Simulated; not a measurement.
# ThBa2Cu2S5, r2SCAN: a self-consistent calculation at fixed positions

Program: an electronic-structure code (development build), plane waves with its own PAW datasets. The cell matches entry 1562707 of the Crystallography Open Database, at 1.034 times its volume per atom. It carries a charge of -2 e.

## Input

Lengths are in Å, energies in eV and positions fractional. Keys for the starting density, mixing and convergence are left out.

```yaml
crystal:
  lattice:
    - [0.0, 4.161422, 0.0]
    - [6.855796, -2.080711, 0.0]
    - [-2.725747, 2.080711, -8.508899]
  atoms:
    - { symbol: Th, position: [0.0, 0.0, 0.0] }
    - { symbol: Ba, position: [0.17549, 0.65858, 0.3076] }
    - { symbol: Ba, position: [0.82451, 0.34142, 0.6924] }
    - { symbol: Cu, position: [0.55513, 0.81054, 0.70028] }
    - { symbol: Cu, position: [0.44487, 0.18946, 0.29972] }
    - { symbol: S, position: [0.14893, 0.9839, 0.68604] }
    - { symbol: S, position: [0.85107, 0.0161, 0.31396] }
    - { symbol: S, position: [0.38445, 0.70392, 0.93502] }
    - { symbol: S, position: [0.61555, 0.29608, 0.06498] }
    - { symbol: S, position: [0.5, 0.5, 0.5] }
kpoints:
  mp_grid: { grid: [5, 3, 2], shift: [0.0, 0.5, 0.0] }
magnetization:
  spin_polarized: false
scf:
  occupations: { method: gaussian, width: 0.183 }
  lower_state_search: "off"
hamiltonian:
  pseudopotentials: { kind: paw }
  xc: r2scan
total_charge: -2
basis:
  ecutwfc: 500
```

## Result

- Free energy: -42961.4559 eV per cell, -4296.1456 eV per atom (its zero depends on the PAW datasets)
- Energy extrapolated to zero smearing: -42961.4125 eV per cell
- Valence electrons: 102
- k-points at the start of the run: 16
- Spin: not polarised

Electrons near each atom are the smooth valence density's integral over a sphere (radii in Å: Th 1.40, Ba 1.40, Cu 1.40, S 1.32). The spheres may overlap, only waves up to 11 Å⁻¹ are summed, and the values aren't ionic charges.

| Atom | Electrons |
|---|---|
| Th 1 | 8.69 |
| Ba 2 | 7.43 |
| Ba 3 | 7.43 |
| Cu 4 | 18.68 |
| Cu 5 | 18.68 |
| S 6 | 5.51 |
| S 7 | 5.51 |
| S 8 | 5.48 |
| S 9 | 5.48 |
| S 10 | 5.56 |

Long-wave Fourier components of the smooth valence density, as the integral over the cell of the density times exp(-iG·r), in electrons:

| h k l | d, Å | Re | Im |
|---|---|---|---|
| 0 0 1 | 8.509 | -6.72 | 0.00 |
| 0 1 0 | 6.529 | 16.2 | 0.00 |
| 0 1 -1 | 6.168 | 30.6 | 0.00 |
| 0 1 1 | 4.552 | -20.1 | 0.00 |
| 0 0 2 | 4.254 | -24.3 | 0.00 |
| 0 1 -2 | 4.198 | -16.9 | 0.00 |
| 1 0 0 | 3.943 | -24.8 | 0.00 |
| 1 -1 1 | 3.943 | -24.8 | 0.00 |
| 1 0 1 | 3.785 | -0.69 | 0.00 |
| 1 -1 0 | 3.785 | -0.69 | 0.00 |
| 0 2 -1 | 3.416 | 29.3 | 0.00 |
| 1 0 -1 | 3.401 | 20.0 | 0.00 |
| 1 -1 2 | 3.401 | 20.0 | 0.00 |
| 0 2 0 | 3.264 | -16.5 | 0.00 |

This state isn't known to be the ground state.
